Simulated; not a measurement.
# Te4Sb2Ag2, r2SCAN: a self-consistent calculation at fixed positions

Program: an electronic-structure code (development build), plane waves with its own PAW datasets. The cell is a known structure type with other elements put in, at an estimated volume, with no exact symmetry. It was generated, and needn't be a real material.

## Input

Lengths are in Å, energies in eV and positions fractional. Keys for the starting density, mixing and convergence are left out.

```yaml
crystal:
  lattice:
    - [4.32464983, -0.04363229, -6.01366834]
    - [0.00100254, 4.31636401, 0.03156119]
    - [4.35679253, 0.04563737, 6.03639687]
  atoms:
    - { symbol: Te, position: [0.001412, 0.996377, 0.007396] }
    - { symbol: Te, position: [0.503202, 0.996588, 0.498767] }
    - { symbol: Te, position: [0.998262, 0.504144, 0.496102] }
    - { symbol: Te, position: [0.49845, 0.502308, 0.002717] }
    - { symbol: Sb, position: [0.245756, 0.008641, 0.751024] }
    - { symbol: Sb, position: [0.754881, 0.991109, 0.255856] }
    - { symbol: Ag, position: [0.247023, 0.500065, 0.251027] }
    - { symbol: Ag, position: [0.753657, 0.490453, 0.754478] }
kpoints:
  mp_grid: { grid: [3, 4, 3], shift: [0.0, 0.5, 0.0] }
magnetization:
  spin_polarized: false
scf:
  occupations: { method: fermi_dirac }
  lower_state_search: "off"
hamiltonian:
  pseudopotentials: { kind: paw }
  xc: r2scan
basis:
  ecutwfc: 500
```

## Result

- Free energy: -56185.7576 eV per cell, -7023.2197 eV per atom (its zero depends on the PAW datasets)
- Energy extrapolated to zero smearing: -56185.7077 eV per cell
- Valence electrons: 132
- k-points at the start of the run: 18
- Spin: not polarised

Electrons near each atom are the smooth valence density's integral over a sphere (radii in Å: Te 1.40, Sb 1.40, Ag 1.40). The spheres may overlap, only waves up to 11 Å⁻¹ are summed, and the values aren't ionic charges.

| Atom | Electrons |
|---|---|
| Te 1 | 14.08 |
| Te 2 | 14.06 |
| Te 3 | 14.08 |
| Te 4 | 14.06 |
| Sb 5 | 12.95 |
| Sb 6 | 12.98 |
| Ag 7 | 17.92 |
| Ag 8 | 17.90 |

Long-wave Fourier components of the smooth valence density, as the integral over the cell of the density times exp(-iG·r), in electrons:

| h k l | d, Å | Re | Im |
|---|---|---|---|
| 0 0 1 | 7.061 | -0.03 | -1.36 |
| 1 0 0 | 7.026 | 1.47 | 0.17 |
| 1 0 -1 | 6.024 | 8.62 | -0.03 |
| 1 0 1 | 4.341 | -8.37 | -1.08 |
| 0 1 0 | 4.316 | -8.34 | 0.12 |
| 0 1 1 | 3.697 | 1.37 | -0.26 |
| 1 -1 0 | 3.691 | 0.24 | 0.01 |
| 0 1 -1 | 3.668 | -2.63 | -0.06 |
| 1 1 0 | 3.664 | -0.27 | 0.26 |
| 1 0 -2 | 3.652 | 0.03 | 0.41 |
| 2 0 -1 | 3.638 | 0.03 | 1.25 |
| 1 -1 -1 | 3.533 | -5.24 | 0.24 |
| 0 0 2 | 3.531 | -5.30 | 1.16 |
| 2 0 0 | 3.513 | -5.26 | 0.02 |

This state isn't known to be the ground state.
